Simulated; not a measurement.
# TiReO6Sr2, a composed functional: a self-consistent calculation at fixed positions

Program: an electronic-structure code (development build), plane waves with its own PAW datasets. The cell is a known structure type with other elements put in, at an estimated volume. It was generated, and needn't be a real material.

## Input

Lengths are in Å, energies in eV and positions fractional. Keys for the starting density, mixing and convergence are left out.

```yaml
crystal:
  lattice:
    - [0.0, 3.92581074, 3.92581074]
    - [3.92581074, 0.0, 3.92581074]
    - [3.92581074, 3.92581074, 0.0]
  atoms:
    - { symbol: Ti, position: [0.5, 0.5, 0.5], spin: 1.0 }
    - { symbol: Re, position: [0.0, 0.0, 0.0], spin: 2.0 }
    - { symbol: O, position: [0.725, 0.275, 0.275] }
    - { symbol: O, position: [0.275, 0.725, 0.275] }
    - { symbol: O, position: [0.275, 0.725, 0.725] }
    - { symbol: O, position: [0.725, 0.275, 0.725] }
    - { symbol: O, position: [0.275, 0.275, 0.725] }
    - { symbol: O, position: [0.725, 0.725, 0.275] }
    - { symbol: Sr, position: [0.25, 0.25, 0.25] }
    - { symbol: Sr, position: [0.75, 0.75, 0.75] }
kpoints:
  mp_grid: { grid: [4, 4, 4], shift: [0.0, 0.0, 0.0] }
magnetization:
  spin_polarized: true
scf:
  occupations: { method: fermi_dirac, width: 0.0865 }
hamiltonian:
  pseudopotentials: { kind: paw }
  xc:
    exchange: { pbe: { weight: 1.0, kappa: 0.661, mu: 0.2134 } }
    correlation: { pbesol: 1.0 }
basis:
  ecutwfc: 420
```

## Result

- Free energy: -23871.9504 eV per cell, -2387.1950 eV per atom (its zero depends on the PAW datasets)
- Energy extrapolated to zero smearing: -23871.9190 eV per cell
- Valence electrons: 83
- k-points at the start of the run: 8
- Spin: collinear
- Total spin moment of the cell: about 2.4 μB

Electrons near each atom are the smooth valence density's integral over a sphere (radii in Å: Ti 1.40, Re 1.40, O 0.95, Sr 1.40). The spheres may overlap, only waves up to 11 Å⁻¹ are summed, and the values aren't ionic charges. The spin moments are the program's own, from other spheres that don't overlap.

| Atom | Electrons | Spin moment, μB |
|---|---|---|
| Ti 1 | 14.47 | 0.01 |
| Re 2 | 13.46 | 1.23 |
| O 3 | 5.77 | 0.07 |
| O 4 | 5.77 | 0.07 |
| O 5 | 5.77 | 0.07 |
| O 6 | 5.77 | 0.07 |
| O 7 | 5.77 | 0.07 |
| O 8 | 5.77 | 0.07 |
| Sr 9 | 8.05 | 0.00 |
| Sr 10 | 8.05 | 0.00 |

Long-wave Fourier components of the smooth valence density, as its integral over the cell times exp(-iG·r), in electrons:

| h k l | d, Å | Re | Im |
|---|---|---|---|
| 0 1 0 | 4.533 | -3.22 | 0.00 |
| 1 0 0 | 4.533 | -3.22 | 0.00 |
| 0 0 1 | 4.533 | -3.22 | 0.00 |
| 1 1 1 | 4.533 | -3.22 | 0.00 |
| 0 1 1 | 3.926 | 17.4 | 0.00 |
| 1 0 1 | 3.926 | 17.4 | 0.00 |
| 1 1 0 | 3.926 | 17.4 | 0.00 |
| 0 1 -1 | 2.776 | 14.9 | 0.00 |
| 1 0 -1 | 2.776 | 14.9 | 0.00 |
| 1 -1 0 | 2.776 | 14.9 | 0.00 |
| 1 2 1 | 2.776 | 14.9 | 0.00 |
| 2 1 1 | 2.776 | 14.9 | 0.00 |
| 1 1 2 | 2.776 | 14.9 | 0.00 |
| 0 2 1 | 2.367 | 1.28 | 0.00 |

This state isn't known to be the ground state.
